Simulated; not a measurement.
# HfSi, a composed functional: a self-consistent calculation at fixed positions

Program: an electronic-structure code (development build), plane waves with its own PAW datasets. The cell is a known structure type with other elements put in, then strained and with its atoms displaced. It was generated, and needn't be a real material.

## Input

Lengths are in Å, energies in eV and positions fractional. Keys for the starting density, mixing and convergence are left out.

```yaml
crystal:
  lattice:
    - [0.017315, 2.485963, 2.464356]
    - [2.549108, -0.031986, 2.513657]
    - [2.59972, 2.585875, -0.082598]
  atoms:
    - { symbol: Hf, position: [0.515737, 0.493171, 0.504007] }
    - { symbol: Si, position: [0.999082, 0.97611, 0.012558] }
kpoints:
  mp_grid: { grid: [6, 6, 6], shift: [0.5, 0.0, 0.0] }
magnetization:
  spin_polarized: false
scf:
  occupations: { method: fermi_dirac }
  lower_state_search: "off"
hamiltonian:
  pseudopotentials: { kind: paw }
  xc: { exchange: r2scan, correlation: pbe }
basis:
  ecutwfc: 500
```

## Result

- Free energy: -16370.8955 eV per cell, -8185.4477 eV per atom (its zero depends on the PAW datasets)
- Energy extrapolated to zero smearing: -16370.8896 eV per cell
- Valence electrons: 30
- k-points at the start of the run: 108
- Spin: not polarised

Electrons near each atom are the smooth valence density's integral over a sphere (radii in Å: Hf 1.40, Si 1.40). The spheres may overlap, only waves up to 11 Å⁻¹ are summed, and the values aren't ionic charges.

| Atom | Electrons |
|---|---|
| Hf 1 | 24.30 |
| Si 2 | 4.03 |

Long-wave Fourier components of the smooth valence density, as its integral over the cell times exp(-iG·r), in electrons:

| h k l | d, Å | Re | Im |
|---|---|---|---|
| 0 0 1 | 3.033 | -16.3 | 0.34 |
| 0 1 0 | 2.955 | -16.1 | -0.56 |
| 1 1 1 | 2.904 | -15.9 | 1.47 |
| 1 0 0 | 2.878 | -15.8 | 1.69 |
| 0 1 1 | 2.565 | 16.1 | 0.32 |
| 1 0 1 | 2.549 | 15.9 | -1.95 |
| 1 1 0 | 2.528 | 15.8 | -0.74 |
| 0 1 -1 | 1.843 | 10.8 | 0.72 |
| 1 1 2 | 1.832 | 10.7 | -1.15 |
| 1 0 -1 | 1.811 | 10.5 | -0.79 |
| 1 2 1 | 1.790 | 10.4 | -0.42 |
| 1 -1 0 | 1.785 | 10.3 | -1.46 |
| 2 1 1 | 1.750 | 9.89 | -1.83 |
| 1 0 2 | 1.572 | -8.76 | 1.31 |

This state isn't known to be the ground state.
